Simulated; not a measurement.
# O6Ba2B2Ca, PBE: a self-consistent calculation at fixed positions

Program: an electronic-structure code (development build), plane waves with its own PAW datasets. The cell is strained, with displaced atoms. It was generated, and needn't be a real material.

## Input

Lengths are in Å, energies in eV and positions fractional. Keys for the starting density, mixing and convergence are left out.

```yaml
crystal:
  lattice:
    - [0.038249, 5.554873, -0.064262]
    - [4.889675, -2.743511, -0.060477]
    - [-1.462069, 2.83483, -5.757647]
  atoms:
    - { symbol: O, position: [0.301626, 0.366168, 0.832717] }
    - { symbol: O, position: [0.732267, 0.63056, 0.175854] }
    - { symbol: Ba, position: [0.207558, 0.764524, 0.324156] }
    - { symbol: Ba, position: [0.785797, 0.239192, 0.682043] }
    - { symbol: O, position: [0.32114, 0.748532, 0.729123] }
    - { symbol: O, position: [0.260996, 0.225737, 0.282874] }
    - { symbol: O, position: [0.688221, 0.257748, 0.288784] }
    - { symbol: O, position: [0.722849, 0.785093, 0.740093] }
    - { symbol: B, position: [0.463439, 0.646712, 0.75451] }
    - { symbol: B, position: [0.617729, 0.398369, 0.243745] }
    - { symbol: Ca, position: [0.983752, 0.013176, 0.006557] }
kpoints:
  mp_grid: { grid: [4, 4, 3], shift: [0.0, 0.0, 0.5] }
magnetization:
  spin_polarized: false
scf:
  occupations: { method: fermi_dirac }
  lower_state_search: "off"
hamiltonian:
  pseudopotentials: { kind: paw }
  xc: pbe
basis:
  ecutwfc: 420
```

## Result

- Free energy: -17445.9261 eV per cell, -1585.9933 eV per atom (its zero depends on the PAW datasets)
- Energy extrapolated to zero smearing: -17445.9261 eV per cell
- Valence electrons: 72
- k-points at the start of the run: 26
- Spin: not polarised

Electrons near each atom are the smooth valence density's integral over a sphere (radii in Å: O 0.95, Ba 1.40, B 1.15, Ca 1.40). The spheres may overlap, only waves up to 11 Å⁻¹ are summed, and the values aren't ionic charges.

| Atom | Electrons |
|---|---|
| O 1 | 5.72 |
| O 2 | 5.90 |
| Ba 3 | 7.38 |
| Ba 4 | 7.39 |
| O 5 | 5.95 |
| O 6 | 5.67 |
| O 7 | 6.04 |
| O 8 | 6.02 |
| B 9 | 5.99 |
| B 10 | 5.76 |
| Ca 11 | 8.61 |

Long-wave Fourier components of the smooth valence density, as the integral over the cell of the density times exp(-iG·r), in electrons:

| h k l | d, Å | Re | Im |
|---|---|---|---|
| 0 0 1 | 5.751 | 3.91 | -0.10 |
| 0 1 0 | 4.775 | -0.05 | -0.50 |
| 1 -1 1 | 4.627 | -2.53 | 1.53 |
| 1 0 0 | 4.626 | -0.99 | 1.76 |
| 1 0 1 | 4.314 | 5.67 | -1.78 |
| 1 -1 0 | 4.203 | 7.41 | 0.74 |
| 0 1 -1 | 4.182 | 9.48 | -0.33 |
| 0 1 1 | 3.315 | -4.79 | 1.02 |
| 1 -1 2 | 3.206 | 4.67 | 1.43 |
| 1 0 -1 | 3.160 | 3.06 | 3.15 |
| 0 0 2 | 2.876 | -22.5 | 2.09 |
| 1 0 2 | 2.872 | 23.2 | -2.22 |
| 1 1 0 | 2.833 | 7.53 | -0.73 |
| 1 -1 -1 | 2.806 | 25.6 | 0.93 |

This state isn't known to be the ground state.
